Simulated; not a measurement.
# F6PdCd, LDA with spin-orbit coupling: a self-consistent calculation at fixed positions

Program: an electronic-structure code (development build), plane waves with its own PAW datasets. The cell is a known structure type with other elements put in, then strained and with its atoms displaced. It was generated, and needn't be a real material.

## Input

Lengths are in Å, energies in eV and positions fractional. Keys for the starting density, mixing and convergence are left out.

```yaml
crystal:
  lattice:
    - [2.683482, 4.562, 0.00139]
    - [-2.6541, 4.545036, 0.010724]
    - [-0.018399, -3.029232, 4.869948]
  atoms:
    - { symbol: F, position: [0.252625, 0.629532, 0.788126] }
    - { symbol: F, position: [0.903638, 0.228296, 0.765318] }
    - { symbol: F, position: [0.618389, 0.894973, 0.761939] }
    - { symbol: F, position: [0.777474, 0.371276, 0.237464] }
    - { symbol: F, position: [0.113444, 0.76151, 0.246895] }
    - { symbol: F, position: [0.379039, 0.088511, 0.216906] }
    - { symbol: Pd, position: [0.012161, 0.994362, 0.010556], spin: 1, spin_axis: [-0.00321, -0.52818, 0.84913] }
    - { symbol: Cd, position: [0.493081, 0.493875, 0.492611] }
kpoints:
  mp_grid: { grid: [4, 4, 4], shift: [0.5, 0.5, 0.5] }
magnetization:
  noncollinear: true
  spin_orbit: true
scf:
  occupations: { method: fermi_dirac, width: 0.0408 }
hamiltonian:
  pseudopotentials: { kind: paw_fr }
  xc: lda
basis:
  ecutwfc: 420
```

## Result

- Free energy: -19725.1052 eV per cell, -2465.6382 eV per atom (its zero depends on the PAW datasets)
- Energy extrapolated to zero smearing: -19725.1052 eV per cell
- Valence electrons: 80
- k-points at the start of the run: 64
- Spin: spinor wavefunctions, with every site's spin moment under 0.01 μB

Electrons near each atom are the smooth valence density's integral over a sphere (radii in Å: F 0.96, Pd 1.40, Cd 1.40). The spheres may overlap, only waves up to 11 Å⁻¹ are summed, and the values aren't ionic charges.

| Atom | Electrons |
|---|---|
| F 1 | 6.64 |
| F 2 | 6.62 |
| F 3 | 6.60 |
| F 4 | 6.63 |
| F 5 | 6.66 |
| F 6 | 6.65 |
| Pd 7 | 17.62 |
| Cd 8 | 18.67 |

Long-wave Fourier components of the smooth valence density, as its integral over the cell times exp(-iG·r), in electrons:

| h k l | d, Å | Re | Im |
|---|---|---|---|
| 0 0 1 | 4.874 | 2.54 | -1.77 |
| 1 0 0 | 4.401 | -0.38 | -2.44 |
| 0 1 0 | 4.387 | 0.87 | 0.48 |
| 1 1 -1 | 4.344 | -0.06 | -0.52 |
| 1 0 -1 | 3.907 | 31.7 | -0.53 |
| 0 1 -1 | 3.881 | 32.1 | 0.81 |
| 1 1 0 | 3.870 | 32.9 | -0.98 |
| 0 1 1 | 2.866 | 20.9 | 0.87 |
| 1 0 1 | 2.864 | 19.9 | -2.29 |
| 1 1 -2 | 2.847 | 21.7 | -0.62 |
| 1 -1 0 | 2.669 | 7.37 | 0.18 |
| 2 1 -1 | 2.646 | 9.93 | 1.01 |
| 1 2 -1 | 2.631 | 6.84 | 0.90 |
| 1 0 -2 | 2.473 | -4.21 | -0.32 |

This state isn't known to be the ground state.
